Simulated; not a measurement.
# InGa, a composed functional: a self-consistent calculation at fixed positions

Program: an electronic-structure code (development build), plane waves with its own PAW datasets. The cell is a known structure type with other elements put in, at an estimated volume. It was generated, and needn't be a real material.

## Input

Lengths are in Å, energies in eV and positions fractional. Keys for the starting density, mixing and convergence are left out.

```yaml
crystal:
  lattice:
    - [0.0, 2.82671, 2.82671]
    - [2.82671, 0.0, 2.82671]
    - [2.82671, 2.82671, 0.0]
  atoms:
    - { symbol: In, position: [0.0, 0.0, 0.0] }
    - { symbol: Ga, position: [0.5, 0.5, 0.5] }
kpoints:
  mp_grid: { grid: [6, 6, 6], shift: [0.0, 0.0, 0.0] }
magnetization:
  spin_polarized: false
scf:
  occupations: { method: fermi_dirac }
  lower_state_search: "off"
hamiltonian:
  pseudopotentials: { kind: paw }
  xc:
    exchange: { pbe: { weight: 1.0, kappa: 0.882, mu: 0.1507 } }
    correlation: pbesol
basis:
  ecutwfc: 420
```

## Result

- Free energy: -9306.6963 eV per cell, -4653.3481 eV per atom (its zero depends on the PAW datasets)
- Energy extrapolated to zero smearing: -9306.6772 eV per cell
- Valence electrons: 26
- k-points at the start of the run: 16
- Spin: not polarised

Electrons near each atom are the smooth valence density's integral over a sphere (radii in Å: In 1.40, Ga 1.40). The spheres may overlap, only waves up to 11 Å⁻¹ are summed, and the values aren't ionic charges.

| Atom | Electrons |
|---|---|
| In 1 | 11.50 |
| Ga 2 | 11.86 |

Long-wave Fourier components of the smooth valence density, as its integral over the cell times exp(-iG·r), in electrons:

| h k l | d, Å | Re | Im |
|---|---|---|---|
| 0 0 1 | 3.264 | -1.38 | 0.00 |
| 0 1 0 | 3.264 | -1.38 | 0.00 |
| 1 0 0 | 3.264 | -1.38 | 0.00 |
| 1 1 1 | 3.264 | -1.38 | 0.00 |
| 0 1 1 | 2.827 | 15.9 | 0.00 |
| 1 0 1 | 2.827 | 15.9 | 0.00 |
| 1 1 0 | 2.827 | 15.9 | 0.00 |
| 0 1 -1 | 1.999 | 11.6 | 0.00 |
| 1 0 -1 | 1.999 | 11.6 | 0.00 |
| 1 1 2 | 1.999 | 11.6 | 0.00 |
| 1 -1 0 | 1.999 | 11.6 | 0.00 |
| 1 2 1 | 1.999 | 11.6 | 0.00 |
| 2 1 1 | 1.999 | 11.6 | 0.00 |
| 0 1 2 | 1.705 | -2.41 | 0.00 |

This state isn't known to be the ground state.
